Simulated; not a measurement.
# K4O5Rb2Fe2, PBE: a self-consistent calculation at fixed positions

Program: an electronic-structure code (development build), plane waves with its own PAW datasets. The cell is a known structure type with other elements put in, at an estimated volume. It was generated, and needn't be a real material.

## Input

Lengths are in Å, energies in eV and positions fractional. Keys for the starting density, mixing and convergence are left out.

```yaml
crystal:
  lattice:
    - [3.499918, 5.632819, 0.0]
    - [3.499918, -5.632819, 0.0]
    - [0.212647, 0.0, -6.920377]
  atoms:
    - { symbol: K, position: [0.7781, 0.2219, 0.0] }
    - { symbol: K, position: [0.2219, 0.7781, 0.0] }
    - { symbol: O, position: [0.5715, 0.8597, 0.7742] }
    - { symbol: O, position: [0.1403, 0.4285, 0.2258] }
    - { symbol: O, position: [0.4285, 0.1403, 0.2258] }
    - { symbol: O, position: [0.8597, 0.5715, 0.7742] }
    - { symbol: Rb, position: [0.3285, 0.3285, 0.8064] }
    - { symbol: Rb, position: [0.6715, 0.6715, 0.1936] }
    - { symbol: Fe, position: [0.1931, 0.1931, 0.3183] }
    - { symbol: Fe, position: [0.8069, 0.8069, 0.6817] }
    - { symbol: O, position: [0.0, 0.0, 0.5] }
    - { symbol: K, position: [0.2455, 0.7545, 0.5] }
    - { symbol: K, position: [0.7545, 0.2455, 0.5] }
kpoints:
  mp_grid: { grid: [3, 3, 3], shift: [0.5, 0.5, 0.5] }
magnetization:
  spin_polarized: false
scf:
  occupations: { method: fermi_dirac }
  lower_state_search: "off"
hamiltonian:
  pseudopotentials: { kind: paw }
  xc: pbe
basis:
  ecutwfc: 420
```

## Result

- Free energy: -24485.0662 eV per cell, -1883.4666 eV per atom (its zero depends on the PAW datasets)
- Energy extrapolated to zero smearing: -24484.7705 eV per cell
- Valence electrons: 116
- k-points at the start of the run: 10
- Spin: not polarised

Electrons near each atom are the smooth valence density's integral over a sphere (radii in Å: K 1.40, O 0.95, Rb 1.40, Fe 1.40). The spheres may overlap, only waves up to 11 Å⁻¹ are summed, and the values aren't ionic charges.

| Atom | Electrons |
|---|---|
| K 1 | 7.91 |
| K 2 | 7.91 |
| O 3 | 5.57 |
| O 4 | 5.57 |
| O 5 | 5.57 |
| O 6 | 5.57 |
| Rb 7 | 7.46 |
| Rb 8 | 7.46 |
| Fe 9 | 16.42 |
| Fe 10 | 16.42 |
| O 11 | 5.64 |
| K 12 | 7.88 |
| K 13 | 7.88 |

Long-wave Fourier components of the smooth valence density, as its integral over the cell times exp(-iG·r), in electrons:

| h k l | d, Å | Re | Im |
|---|---|---|---|
| 0 0 1 | 6.920 | -9.40 | 0.00 |
| 0 1 0 | 5.944 | 9.13 | 0.00 |
| 1 0 0 | 5.944 | 9.13 | 0.00 |
| 1 -1 0 | 5.633 | 14.3 | 0.00 |
| 0 1 1 | 4.568 | -35.9 | 0.00 |
| 1 0 1 | 4.568 | -35.9 | 0.00 |
| 0 1 -1 | 4.452 | 16.5 | 0.00 |
| 1 0 -1 | 4.452 | 16.5 | 0.00 |
| 1 -1 1 | 4.369 | -12.4 | 0.00 |
| 1 -1 -1 | 4.369 | -12.4 | 0.00 |
| 1 1 0 | 3.498 | -14.1 | 0.00 |
| 0 0 2 | 3.460 | -14.5 | 0.00 |
| 1 -2 0 | 3.309 | 6.06 | 0.00 |
| 2 -1 0 | 3.309 | 6.06 | 0.00 |

This state isn't known to be the ground state.
